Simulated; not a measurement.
# Hf4Au2, PBE: a self-consistent calculation at fixed positions

Program: an electronic-structure code (development build), plane waves with its own PAW datasets. The cell is strained, with displaced atoms. It was generated, and needn't be a real material.

## Input

Lengths are in Å, energies in eV and positions fractional. Keys for the starting density, mixing and convergence are left out.

```yaml
crystal:
  lattice:
    - [-1.623185, 1.557874, 5.579896]
    - [3.141599, -0.027462, -0.021522]
    - [-0.054924, 6.276421, -0.027797]
  atoms:
    - { symbol: Hf, position: [0.655984, 0.34053, 0.346668] }
    - { symbol: Hf, position: [0.700414, 0.363887, 0.841216] }
    - { symbol: Hf, position: [0.264357, 0.709102, 0.220141] }
    - { symbol: Hf, position: [0.339616, 0.635929, 0.691175] }
    - { symbol: Au, position: [0.938605, 0.981722, 0.03665] }
    - { symbol: Au, position: [0.007801, 0.03563, 0.471974] }
kpoints:
  mp_grid: { grid: [3, 6, 3], shift: [0.5, 0.0, 0.5] }
magnetization:
  spin_polarized: false
scf:
  occupations: { method: fermi_dirac }
  lower_state_search: "off"
hamiltonian:
  pseudopotentials: { kind: paw }
  xc: pbe
basis:
  ecutwfc: 420
```

## Result

- Free energy: -89183.5025 eV per cell, -14863.9171 eV per atom (its zero depends on the PAW datasets)
- Energy extrapolated to zero smearing: -89183.4408 eV per cell
- Valence electrons: 142
- k-points at the start of the run: 28
- Spin: not polarised

Electrons near each atom are the smooth valence density's integral over a sphere (radii in Å: Hf 1.40, Au 1.40). The spheres may overlap, only waves up to 11 Å⁻¹ are summed, and the values aren't ionic charges.

| Atom | Electrons |
|---|---|
| Hf 1 | 24.31 |
| Hf 2 | 24.22 |
| Hf 3 | 24.41 |
| Hf 4 | 24.12 |
| Au 5 | 18.29 |
| Au 6 | 18.38 |

Long-wave Fourier components of the smooth valence density, as its integral over the cell times exp(-iG·r), in electrons:

| h k l | d, Å | Re | Im |
|---|---|---|---|
| 0 0 1 | 6.055 | -4.91 | -7.45 |
| 1 0 0 | 5.575 | -2.59 | 4.01 |
| 1 0 1 | 4.774 | 0.38 | -0.59 |
| 1 0 -1 | 3.651 | 10.3 | 18.2 |
| 1 -1 0 | 3.034 | -14.5 | -3.12 |
| 0 0 2 | 3.028 | -20.9 | 13.1 |
| 1 0 2 | 3.013 | -8.18 | 10.7 |
| 0 1 0 | 3.013 | -13.6 | 0.92 |
| 2 0 1 | 2.830 | -21.4 | 6.89 |
| 1 -1 1 | 2.809 | -11.2 | 2.12 |
| 2 0 0 | 2.788 | -24.3 | -0.53 |
| 0 1 1 | 2.762 | 5.39 | -8.79 |
| 0 1 -1 | 2.636 | -0.52 | 14.6 |
| 1 -1 -1 | 2.626 | 6.15 | -7.30 |

This state isn't known to be the ground state.
